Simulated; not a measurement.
# Ag2GdSi, a composed functional: a self-consistent calculation at fixed positions

Program: an electronic-structure code (development build), plane waves with its own PAW datasets. The cell is a known structure type with other elements put in, then strained and with its atoms displaced. It was generated, and needn't be a real material.

## Input

Lengths are in Å, energies in eV and positions fractional. Keys for the starting density, mixing and convergence are left out.

```yaml
crystal:
  lattice:
    - [0.100045, 3.351648, 3.399811]
    - [3.439204, 0.064291, 3.435565]
    - [3.531381, 3.479579, -0.027886]
  atoms:
    - { symbol: Ag, position: [0.269192, 0.234829, 0.241222] }
    - { symbol: Ag, position: [0.744239, 0.756656, 0.760229] }
    - { symbol: Gd, position: [0.005952, 0.992407, 0.996682], spin: 7.0 }
    - { symbol: Si, position: [0.496116, 0.502063, 0.504516] }
kpoints:
  mp_grid: { grid: [3, 3, 3], shift: [0, 0, 0] }
magnetization:
  spin_polarized: true
scf:
  occupations: { method: gaussian, width: 0.0805 }
hamiltonian:
  pseudopotentials: { kind: paw }
  xc: { exchange: pbesol, correlation: pbesol, exx: { coeff: 0.078 } }
basis:
  ecutwfc: 420
```

## Result

The hybrid ran on the mesh above. Its free energy and density were then corrected to a 5×5×5 mesh, by adding the change that a PBEsol run showed between the two meshes.

- Free energy: -24919.1089 eV per cell, -6229.7772 eV per atom (its zero depends on the PAW datasets)
- Valence electrons: 60
- k-points at the start of the run: 14
- Spin: collinear
- Total spin moment of the cell: about 7.2 μB

Electrons near each atom are the smooth valence density's integral over a sphere (radii in Å: Ag 1.40, Gd 1.40, Si 1.40). The spheres may overlap, only waves up to 11 Å⁻¹ are summed, and the values aren't ionic charges. The spin moments are the program's own, from other spheres that don't overlap.

| Atom | Electrons | Spin moment, μB |
|---|---|---|
| Ag 1 | 18.16 | 0.00 |
| Ag 2 | 18.16 | 0.00 |
| Gd 3 | 15.76 | 7.01 |
| Si 4 | 2.97 | -0.06 |

Long-wave Fourier components of the smooth valence density, as its integral over the cell times exp(-iG·r), in electrons:

| h k l | d, Å | Re | Im |
|---|---|---|---|
| 0 0 1 | 4.040 | 12.7 | 0.32 |
| 1 1 1 | 3.996 | 9.31 | 0.46 |
| 0 1 0 | 3.897 | 12.7 | 0.68 |
| 1 0 0 | 3.842 | 8.30 | -0.41 |
| 1 1 0 | 3.431 | -14.6 | 0.56 |
| 0 1 1 | 3.431 | -14.4 | 0.13 |
| 1 0 1 | 3.379 | -14.5 | 1.09 |
| 1 1 2 | 2.478 | 30.3 | -0.10 |
| 0 1 -1 | 2.430 | 29.8 | 0.89 |
| 1 2 1 | 2.430 | 29.6 | 0.79 |
| 1 0 -1 | 2.422 | 29.4 | -1.25 |
| 2 1 1 | 2.385 | 29.0 | -1.33 |
| 1 -1 0 | 2.342 | 28.2 | -2.05 |
| 0 1 2 | 2.101 | 3.58 | 0.57 |

This state isn't known to be the ground state.
